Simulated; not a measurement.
# Co4Sn4Dy4, PBE: a self-consistent calculation at fixed positions

Program: an electronic-structure code (development build), plane waves with its own PAW datasets. The cell is strained, with displaced atoms. It was generated, and needn't be a real material.

## Input

Lengths are in Å, energies in eV and positions fractional. Keys for the starting density, mixing and convergence are left out.

```yaml
crystal:
  lattice:
    - [7.270299, 0.016633, 0.010453]
    - [0.010567, 4.531758, 0.003327]
    - [0.010917, 0.00547, 7.533642]
  atoms:
    - { symbol: Co, position: [0.163955, 0.246295, 0.54837] }
    - { symbol: Co, position: [0.35012, 0.782284, 0.065084] }
    - { symbol: Co, position: [0.67176, 0.238089, 0.939671] }
    - { symbol: Co, position: [0.842691, 0.735066, 0.432208] }
    - { symbol: Sn, position: [0.842937, 0.219701, 0.55933] }
    - { symbol: Sn, position: [0.649727, 0.688777, 0.072486] }
    - { symbol: Sn, position: [0.32543, 0.262055, 0.944146] }
    - { symbol: Sn, position: [0.18438, 0.737541, 0.434203] }
    - { symbol: Dy, position: [0.034813, 0.258956, 0.202232] }
    - { symbol: Dy, position: [0.477864, 0.760155, 0.695433] }
    - { symbol: Dy, position: [0.540424, 0.291702, 0.277289] }
    - { symbol: Dy, position: [0.017082, 0.748646, 0.792976] }
kpoints:
  mp_grid: { grid: [3, 4, 3], shift: [0.5, 0.0, 0.0] }
magnetization:
  spin_polarized: false
scf:
  occupations: { method: fermi_dirac }
  lower_state_search: "off"
hamiltonian:
  pseudopotentials: { kind: paw }
  xc: pbe
basis:
  ecutwfc: 420
```

## Result

- Free energy: -87008.7818 eV per cell, -7250.7318 eV per atom (its zero depends on the PAW datasets)
- Energy extrapolated to zero smearing: -87007.1848 eV per cell
- Valence electrons: 204
- k-points at the start of the run: 19
- Spin: not polarised

Electrons near each atom are the smooth valence density's integral over a sphere (radii in Å: Co 1.39, Sn 1.40, Dy 1.40). The spheres may overlap, only waves up to 11 Å⁻¹ are summed, and the values aren't ionic charges.

| Atom | Electrons |
|---|---|
| Co 1 | 16.91 |
| Co 2 | 17.03 |
| Co 3 | 16.78 |
| Co 4 | 16.74 |
| Sn 5 | 12.64 |
| Sn 6 | 12.85 |
| Sn 7 | 12.65 |
| Sn 8 | 12.64 |
| Dy 9 | 17.98 |
| Dy 10 | 17.92 |
| Dy 11 | 18.13 |
| Dy 12 | 17.93 |

Long-wave Fourier components of the smooth valence density, as its integral over the cell times exp(-iG·r), in electrons:

| h k l | d, Å | Re | Im |
|---|---|---|---|
| 0 0 1 | 7.534 | 0.59 | -4.65 |
| 1 0 0 | 7.270 | -0.90 | -5.10 |
| 1 0 1 | 5.239 | -29.9 | 2.25 |
| 1 0 -1 | 5.224 | -37.5 | -2.22 |
| 0 1 0 | 4.532 | -4.79 | -0.43 |
| 0 1 1 | 3.886 | -21.3 | 3.95 |
| 0 1 -1 | 3.881 | 20.2 | -11.4 |
| 1 1 0 | 3.854 | 7.10 | -7.60 |
| 1 -1 0 | 3.838 | -2.35 | 0.08 |
| 0 0 2 | 3.767 | 17.9 | -4.04 |
| 2 0 0 | 3.635 | 10.6 | -9.60 |
| 1 1 1 | 3.435 | 6.54 | -1.64 |
| 1 1 -1 | 3.427 | 16.7 | -2.71 |
| 1 -1 1 | 3.420 | -15.3 | -11.8 |

This state isn't known to be the ground state.
